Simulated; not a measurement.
# Ca2Mg4Sb4, LDA with spin-orbit coupling: a self-consistent calculation at fixed positions

Program: an electronic-structure code (development build), plane waves with its own PAW datasets. The cell is a crystal's, with a point defect. It was generated, and needn't be a real material.

## Input

Lengths are in Å, energies in eV and positions fractional. Keys for the starting density, mixing and convergence are left out.

```yaml
crystal:
  lattice:
    - [6.794082, 4.004548, 0.027447]
    - [-2.346653, 4.146505, -0.04636]
    - [0.060028, -0.052418, 7.103384]
  atoms:
    - { symbol: Ca, position: [0.999378, 0.001964, 0.022681] }
    - { symbol: Ca, position: [0.498693, 0.491943, 0.021749] }
    - { symbol: Mg, position: [0.168679, 0.501689, 0.612521] }
    - { symbol: Mg, position: [0.672673, 0.003346, 0.636667] }
    - { symbol: Sb, position: [0.339804, 0.988407, 0.377312] }
    - { symbol: Mg, position: [0.823997, 0.509131, 0.381171] }
    - { symbol: Sb, position: [0.153233, 0.484046, 0.266611] }
    - { symbol: Sb, position: [0.671528, 0.010329, 0.248911] }
    - { symbol: Mg, position: [0.335095, 0.962376, 0.759201] }
    - { symbol: Sb, position: [0.834942, 0.505664, 0.739247] }
kpoints:
  mp_grid: { grid: [3, 4, 3], shift: [0.5, 0.0, 0.0] }
magnetization:
  noncollinear: true
  spin_orbit: true
scf:
  occupations: { method: fermi_dirac }
hamiltonian:
  pseudopotentials: { kind: paw_fr }
  xc: lda
basis:
  ecutwfc: 420
```

## Result

- Free energy: -36506.5950 eV per cell, -3650.6595 eV per atom (its zero depends on the PAW datasets)
- Energy extrapolated to zero smearing: -36506.5144 eV per cell
- Valence electrons: 120
- k-points at the start of the run: 19
- Spin: spinor wavefunctions, with every site's spin moment under 0.01 μB

Electrons near each atom are the smooth valence density's integral over a sphere (radii in Å: Ca 1.40, Mg 1.40, Sb 1.40). The spheres may overlap, only waves up to 11 Å⁻¹ are summed, and the values aren't ionic charges.

| Atom | Electrons |
|---|---|
| Ca 1 | 8.45 |
| Ca 2 | 8.43 |
| Mg 3 | 9.13 |
| Mg 4 | 9.01 |
| Sb 5 | 13.21 |
| Mg 6 | 9.13 |
| Sb 7 | 13.38 |
| Sb 8 | 13.36 |
| Mg 9 | 9.06 |
| Sb 10 | 13.35 |

Long-wave Fourier components of the smooth valence density, as the integral over the cell of the density times exp(-iG·r), in electrons:

| h k l | d, Å | Re | Im |
|---|---|---|---|
| 1 0 0 | 7.885 | 0.66 | 1.46 |
| 0 0 1 | 7.102 | -13.7 | -9.19 |
| 1 0 1 | 5.297 | -5.48 | 4.75 |
| 1 0 -1 | 5.258 | 5.09 | 0.20 |
| 0 1 0 | 4.763 | -0.34 | 1.23 |
| 1 1 0 | 4.109 | -23.0 | -0.60 |
| 1 -1 0 | 4.045 | -25.8 | 1.17 |
| 0 1 -1 | 3.994 | 4.54 | 3.58 |
| 2 0 0 | 3.942 | -23.2 | 0.23 |
| 0 1 1 | 3.919 | -1.84 | -5.65 |
| 1 1 -1 | 3.578 | 12.0 | -0.82 |
| 0 0 2 | 3.551 | -24.5 | 0.53 |
| 1 -1 1 | 3.547 | 36.9 | 0.18 |
| 1 1 1 | 3.536 | 37.1 | 3.69 |

This state isn't known to be the ground state.
